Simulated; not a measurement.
# YRbS2, a composed functional: a self-consistent calculation at fixed positions

Program: an electronic-structure code (development build), plane waves with its own PAW datasets. The cell is strained, with displaced atoms. It was generated, and needn't be a real material.

## Input

Lengths are in Å, energies in eV and positions fractional. Keys for the starting density, mixing and convergence are left out.

```yaml
crystal:
  lattice:
    - [4.060584, -0.019789, 0.002518]
    - [-2.04743, 3.586581, -0.050825]
    - [-2.031268, 1.094446, 7.667447]
  atoms:
    - { symbol: "Y", position: [0.4798, 0.47349, 0.502074] }
    - { symbol: Rb, position: [0.001687, 0.998942, 0.99109] }
    - { symbol: S, position: [0.236531, 0.771087, 0.691178] }
    - { symbol: S, position: [0.77577, 0.224869, 0.304557] }
kpoints:
  mp_grid: { grid: [3, 3, 1], shift: [0, 0, 0] }
magnetization:
  spin_polarized: false
scf:
  occupations: { method: fermi_dirac }
hamiltonian:
  pseudopotentials: { kind: paw }
  xc:
    exchange: pbe
    correlation: pbe
    exx: { coeff: 0.115, omega: 0.213 }
basis:
  ecutwfc: 420
```

## Result

The hybrid ran on the mesh above. Its free energy and density were then corrected to a 5×5×3 mesh, by adding the change that a PBE run showed between the two meshes.

- Free energy: -8930.6022 eV per cell, -2232.6506 eV per atom (its zero depends on the PAW datasets)
- Valence electrons: 32
- k-points at the start of the run: 5
- Spin: not polarised

Electrons near each atom are the smooth valence density's integral over a sphere (radii in Å: Y 1.40, Rb 1.40, S 1.32). The spheres may overlap, only waves up to 11 Å⁻¹ are summed, and the values aren't ionic charges.

| Atom | Electrons |
|---|---|
| Y 1 | 8.76 |
| Rb 2 | 7.48 |
| S 3 | 5.40 |
| S 4 | 5.37 |

Long-wave Fourier components of the smooth valence density, as the integral over the cell of the density times exp(-iG·r), in electrons:

| h k l | d, Å | Re | Im |
|---|---|---|---|
| 0 0 1 | 7.683 | -5.55 | 0.48 |
| 0 0 2 | 3.841 | 6.17 | 0.28 |
| 0 1 0 | 3.548 | 0.02 | -0.97 |
| 1 -1 -1 | 3.497 | -0.47 | -0.24 |
| 1 0 0 | 3.470 | -0.16 | -0.86 |
| 1 -1 0 | 3.403 | 4.42 | 0.01 |
| 0 1 1 | 3.388 | 4.25 | 1.05 |
| 1 0 -1 | 3.375 | 4.28 | 0.85 |
| 0 1 -1 | 3.077 | 14.6 | 0.73 |
| 1 -1 -2 | 3.000 | 14.2 | -0.99 |
| 1 0 1 | 2.985 | 14.0 | 0.64 |
| 1 -1 1 | 2.831 | 1.80 | 0.29 |
| 1 0 -2 | 2.813 | 1.65 | -1.39 |
| 0 1 2 | 2.788 | 1.52 | -0.15 |

This state isn't known to be the ground state.
